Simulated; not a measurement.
# Rb2NaF6Mo, a composed functional: a self-consistent calculation at fixed positions

Program: an electronic-structure code (development build), plane waves with its own PAW datasets. The cell is a known structure type with other elements put in, then strained and with its atoms displaced. It was generated, and needn't be a real material.

## Input

Lengths are in Å, energies in eV and positions fractional. Keys for the starting density, mixing and convergence are left out.

```yaml
crystal:
  lattice:
    - [-0.014917, 4.317746, 4.359388]
    - [4.286636, 0.026377, 4.318093]
    - [4.31423, 4.304045, -0.001217]
  atoms:
    - { symbol: Rb, position: [0.271863, 0.241511, 0.232345] }
    - { symbol: Rb, position: [0.744258, 0.725305, 0.768112] }
    - { symbol: Na, position: [0.517509, 0.499604, 0.497715] }
    - { symbol: F, position: [0.764015, 0.223433, 0.230754] }
    - { symbol: F, position: [0.236995, 0.773116, 0.235516] }
    - { symbol: F, position: [0.24118, 0.754715, 0.755422] }
    - { symbol: F, position: [0.749352, 0.25732, 0.76092] }
    - { symbol: F, position: [0.234612, 0.258513, 0.758406] }
    - { symbol: F, position: [0.768269, 0.765991, 0.240899] }
    - { symbol: Mo, position: [0.003634, 0.991779, 0.008436] }
kpoints:
  mp_grid: { grid: [4, 4, 4], shift: [0.5, 0.0, 0.5] }
magnetization:
  spin_polarized: false
scf:
  occupations: { method: cold, width: 0.0204 }
  lower_state_search: "off"
hamiltonian:
  pseudopotentials: { kind: paw }
  xc: { exchange: r2scan, correlation: pbe }
total_charge: -1
basis:
  ecutwfc: 500
```

## Result

- Free energy: -17870.4365 eV per cell, -1787.0437 eV per atom (its zero depends on the PAW datasets)
- Energy extrapolated to zero smearing: -17870.4362 eV per cell
- Valence electrons: 84
- k-points at the start of the run: 32
- Spin: not polarised

Electrons near each atom are the smooth valence density's integral over a sphere (radii in Å: Rb 1.40, Na 1.40, F 0.96, Mo 1.40). The spheres may overlap, only waves up to 11 Å⁻¹ are summed, and the values aren't ionic charges.

| Atom | Electrons |
|---|---|
| Rb 1 | 7.49 |
| Rb 2 | 7.49 |
| Na 3 | 8.54 |
| F 4 | 6.82 |
| F 5 | 6.81 |
| F 6 | 6.78 |
| F 7 | 6.78 |
| F 8 | 6.77 |
| F 9 | 6.81 |
| Mo 10 | 13.19 |

Long-wave Fourier components of the smooth valence density, as its integral over the cell times exp(-iG·r), in electrons:

| h k l | d, Å | Re | Im |
|---|---|---|---|
| 1 0 0 | 5.009 | 4.98 | 0.60 |
| 0 0 1 | 4.988 | 7.47 | -0.53 |
| 1 1 1 | 4.986 | 6.79 | 0.52 |
| 0 1 0 | 4.946 | 4.74 | 0.47 |
| 1 1 0 | 4.339 | 18.8 | -0.06 |
| 0 1 1 | 4.308 | 19.0 | -4.53 |
| 1 0 1 | 4.298 | 18.8 | -1.30 |
| 1 0 -1 | 3.072 | 12.2 | 0.14 |
| 2 1 1 | 3.068 | 12.0 | 0.18 |
| 1 1 2 | 3.047 | 12.3 | -2.83 |
| 1 2 1 | 3.042 | 12.1 | -0.62 |
| 0 1 -1 | 3.039 | 12.0 | 3.99 |
| 1 -1 0 | 3.038 | 12.0 | -2.51 |
| 2 1 0 | 2.626 | 0.46 | 1.66 |

This state isn't known to be the ground state.
